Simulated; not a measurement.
# ScN2SnSi, PBE: a self-consistent calculation at fixed positions

Program: an electronic-structure code (development build), plane waves with its own PAW datasets. The cell is a crystal's, with a point defect. It was generated, and needn't be a real material.

## Input

Lengths are in Å, energies in eV and positions fractional. Keys for the starting density, mixing and convergence are left out.

```yaml
crystal:
  lattice:
    - [0.000642, 3.844598, -0.000579]
    - [3.845628, 0.000642, 0.00145]
    - [1.921284, 1.92336, -4.908185]
  atoms:
    - { symbol: Sc, position: [0.985854, 0.023624, 0.016912] }
    - { symbol: "N", position: [0.800931, 0.290122, 0.475289] }
    - { symbol: "N", position: [0.253812, 0.779933, 0.506065] }
    - { symbol: Sn, position: [0.383373, 0.439288, 0.271848] }
    - { symbol: Si, position: [0.551913, 0.611665, 0.761677] }
kpoints:
  mp_grid: { grid: [5, 5, 4], shift: [0.5, 0.5, 0.5] }
magnetization:
  spin_polarized: false
scf:
  occupations: { method: fermi_dirac }
  lower_state_search: "off"
hamiltonian:
  pseudopotentials: { kind: paw }
  xc: pbe
basis:
  ecutwfc: 420
```

## Result

- Free energy: -9559.9155 eV per cell, -1911.9831 eV per atom (its zero depends on the PAW datasets)
- Energy extrapolated to zero smearing: -9559.8618 eV per cell
- Valence electrons: 39
- k-points at the start of the run: 50
- Spin: not polarised

Electrons near each atom are the smooth valence density's integral over a sphere (radii in Å: Sc 1.40, N 1.02, Sn 1.40, Si 1.40). The spheres may overlap, only waves up to 11 Å⁻¹ are summed, and the values aren't ionic charges.

| Atom | Electrons |
|---|---|
| Sc 1 | 9.52 |
| N 2 | 4.69 |
| N 3 | 4.71 |
| Sn 4 | 12.66 |
| Si 5 | 3.28 |

Long-wave Fourier components of the smooth valence density, as its integral over the cell times exp(-iG·r), in electrons:

| h k l | d, Å | Re | Im |
|---|---|---|---|
| 0 0 1 | 4.909 | -1.36 | -9.93 |
| 0 1 0 | 3.582 | -3.02 | -3.47 |
| 1 0 1 | 3.580 | 0.91 | 6.15 |
| 0 1 1 | 3.580 | 3.07 | 6.19 |
| 1 0 0 | 3.579 | -0.20 | -5.29 |
| 1 1 1 | 2.719 | 6.47 | -2.73 |
| 1 -1 0 | 2.719 | 6.98 | 3.87 |
| 0 1 -1 | 2.493 | 9.54 | -5.96 |
| 1 0 2 | 2.492 | 11.6 | 2.09 |
| 1 0 -1 | 2.492 | 9.00 | -2.62 |
| 0 1 2 | 2.491 | 13.0 | -1.62 |
| 0 0 2 | 2.454 | 3.96 | 1.49 |
| 1 1 0 | 2.379 | 13.0 | 3.28 |
| 1 -1 1 | 2.379 | 11.7 | -4.79 |

This state isn't known to be the ground state.
